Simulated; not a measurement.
# F6KRb2Bi, LDA with spin-orbit coupling: a self-consistent calculation at fixed positions

Program: an electronic-structure code (development build), plane waves with its own PAW datasets. The cell is strained, with displaced atoms. It was generated, and needn't be a real material.

## Input

Lengths are in Å, energies in eV and positions fractional. Keys for the starting density, mixing and convergence are left out.

```yaml
crystal:
  lattice:
    - [-0.044064, 4.79723, 4.754479]
    - [4.721629, 0.003101, 4.707315]
    - [4.736148, 4.764584, -0.011418]
  atoms:
    - { symbol: F, position: [0.817192, 0.234388, 0.229471] }
    - { symbol: F, position: [0.225015, 0.802166, 0.245266] }
    - { symbol: F, position: [0.226805, 0.777804, 0.77496] }
    - { symbol: F, position: [0.779038, 0.234285, 0.763715] }
    - { symbol: F, position: [0.208169, 0.269313, 0.746836] }
    - { symbol: F, position: [0.787882, 0.783221, 0.197343] }
    - { symbol: K, position: [0.509671, 0.461849, 0.500288] }
    - { symbol: Rb, position: [0.190622, 0.280906, 0.272787] }
    - { symbol: Rb, position: [0.710829, 0.74397, 0.738483] }
    - { symbol: Bi, position: [0.993806, 0.005655, 0.000334] }
kpoints:
  mp_grid: { grid: [3, 4, 4], shift: [0.0, 0.5, 0.0] }
magnetization:
  noncollinear: true
  spin_orbit: true
scf:
  occupations: { method: fermi_dirac }
hamiltonian:
  pseudopotentials: { kind: paw_fr }
  xc: lda
basis:
  ecutwfc: 420
```

## Result

- Free energy: -24735.1602 eV per cell, -2473.5160 eV per atom (its zero depends on the PAW datasets)
- Energy extrapolated to zero smearing: -24735.1602 eV per cell
- Valence electrons: 84
- k-points at the start of the run: 24
- Spin: spinor wavefunctions, with every site's spin moment under 0.01 μB

Electrons near each atom are the smooth valence density's integral over a sphere (radii in Å: F 0.96, K 1.40, Rb 1.40, Bi 1.40). The spheres may overlap, only waves up to 11 Å⁻¹ are summed, and the values aren't ionic charges.

| Atom | Electrons |
|---|---|
| F 1 | 6.68 |
| F 2 | 6.64 |
| F 3 | 6.67 |
| F 4 | 6.68 |
| F 5 | 6.67 |
| F 6 | 6.70 |
| K 7 | 7.91 |
| Rb 8 | 7.41 |
| Rb 9 | 7.41 |
| Bi 10 | 12.94 |

Long-wave Fourier components of the smooth valence density, as its integral over the cell times exp(-iG·r), in electrons:

| h k l | d, Å | Re | Im |
|---|---|---|---|
| 1 0 0 | 5.539 | 14.7 | 0.53 |
| 0 0 1 | 5.489 | 7.73 | 0.36 |
| 1 1 1 | 5.471 | 8.64 | -0.91 |
| 0 1 0 | 5.466 | 8.30 | -2.52 |
| 1 0 1 | 4.779 | 18.6 | -2.46 |
| 0 1 1 | 4.751 | 18.7 | 1.51 |
| 1 1 0 | 4.736 | 18.8 | -3.71 |
| 1 -1 0 | 3.380 | 12.6 | 4.56 |
| 2 1 1 | 3.377 | 11.1 | 3.47 |
| 1 0 -1 | 3.375 | 13.6 | 6.46 |
| 1 1 2 | 3.359 | 11.9 | 9.23 |
| 0 1 -1 | 3.352 | 13.2 | 5.15 |
| 1 2 1 | 3.334 | 11.2 | 4.18 |
| 2 0 1 | 2.892 | 6.27 | 0.78 |

This state isn't known to be the ground state.
